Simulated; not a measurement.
# CaSnSi2O6, a composed functional: a self-consistent calculation at fixed positions

Program: an electronic-structure code (development build), plane waves with its own PAW datasets. The cell is a known structure type with other elements put in, then strained and with its atoms displaced. It was generated, and needn't be a real material.

## Input

Lengths are in Å, energies in eV and positions fractional. Keys for the starting density, mixing and convergence are left out.

```yaml
crystal:
  lattice:
    - [2.547639, 4.46015, 0.014834]
    - [-2.750316, 4.577166, -0.040357]
    - [-2.621863, 1.548465, 5.796729]
  atoms:
    - { symbol: Ca, position: [0.008651, 0.98566, 0.005731] }
    - { symbol: Sn, position: [0.496428, 0.00442, 0.498235] }
    - { symbol: Si, position: [0.246048, 0.517147, 0.718036] }
    - { symbol: Si, position: [0.760809, 0.477217, 0.281297] }
    - { symbol: O, position: [0.506274, 0.218877, 0.722058] }
    - { symbol: O, position: [0.268491, 0.787795, 0.716525] }
    - { symbol: O, position: [0.947948, 0.546741, 0.732362] }
    - { symbol: O, position: [0.485297, 0.779851, 0.272192] }
    - { symbol: O, position: [0.720175, 0.219086, 0.279761] }
    - { symbol: O, position: [0.062892, 0.453308, 0.268187] }
kpoints:
  mp_grid: { grid: [4, 4, 3], shift: [0.5, 0.0, 0.0] }
magnetization:
  spin_polarized: false
scf:
  occupations: { method: fermi_dirac, width: 0.0519 }
  lower_state_search: "off"
hamiltonian:
  pseudopotentials: { kind: paw }
  xc:
    exchange: { pbe: { weight: 1.0, kappa: 0.567, mu: 0.2123 } }
    correlation: pbe
basis:
  ecutwfc: 420
```

## Result

- Free energy: -12486.7818 eV per cell, -1248.6782 eV per atom (its zero depends on the PAW datasets)
- Energy extrapolated to zero smearing: -12486.7818 eV per cell
- Valence electrons: 68
- k-points at the start of the run: 24
- Spin: not polarised

Electrons near each atom are the smooth valence density's integral over a sphere (radii in Å: Ca 1.40, Sn 1.40, Si 1.40, O 0.95). The spheres may overlap, only waves up to 11 Å⁻¹ are summed, and the values aren't ionic charges.

| Atom | Electrons |
|---|---|
| Ca 1 | 8.30 |
| Sn 2 | 12.40 |
| Si 3 | 8.32 |
| Si 4 | 7.97 |
| O 5 | 5.91 |
| O 6 | 5.90 |
| O 7 | 5.91 |
| O 8 | 5.87 |
| O 9 | 5.91 |
| O 10 | 5.90 |

Long-wave Fourier components of the smooth valence density, as its integral over the cell times exp(-iG·r), in electrons:

| h k l | d, Å | Re | Im |
|---|---|---|---|
| 0 0 1 | 5.828 | -9.90 | -0.45 |
| 0 1 1 | 4.478 | -5.64 | 0.87 |
| 1 1 0 | 4.377 | -5.03 | 0.77 |
| 1 0 0 | 4.356 | -5.38 | -1.30 |
| 0 1 0 | 4.146 | 7.56 | 0.28 |
| 1 1 1 | 4.004 | 6.91 | -0.47 |
| 1 0 -1 | 3.963 | 8.38 | -0.26 |
| 0 1 2 | 3.155 | 23.0 | -0.09 |
| 1 0 1 | 3.152 | 22.3 | 0.36 |
| 1 1 -1 | 3.148 | 21.1 | 0.37 |
| 0 0 2 | 2.914 | -13.9 | -0.71 |
| 0 1 -1 | 2.825 | 0.71 | 0.85 |
| 1 1 2 | 2.758 | 1.33 | -0.72 |
| 1 0 -2 | 2.737 | 2.02 | 0.32 |

This state isn't known to be the ground state.
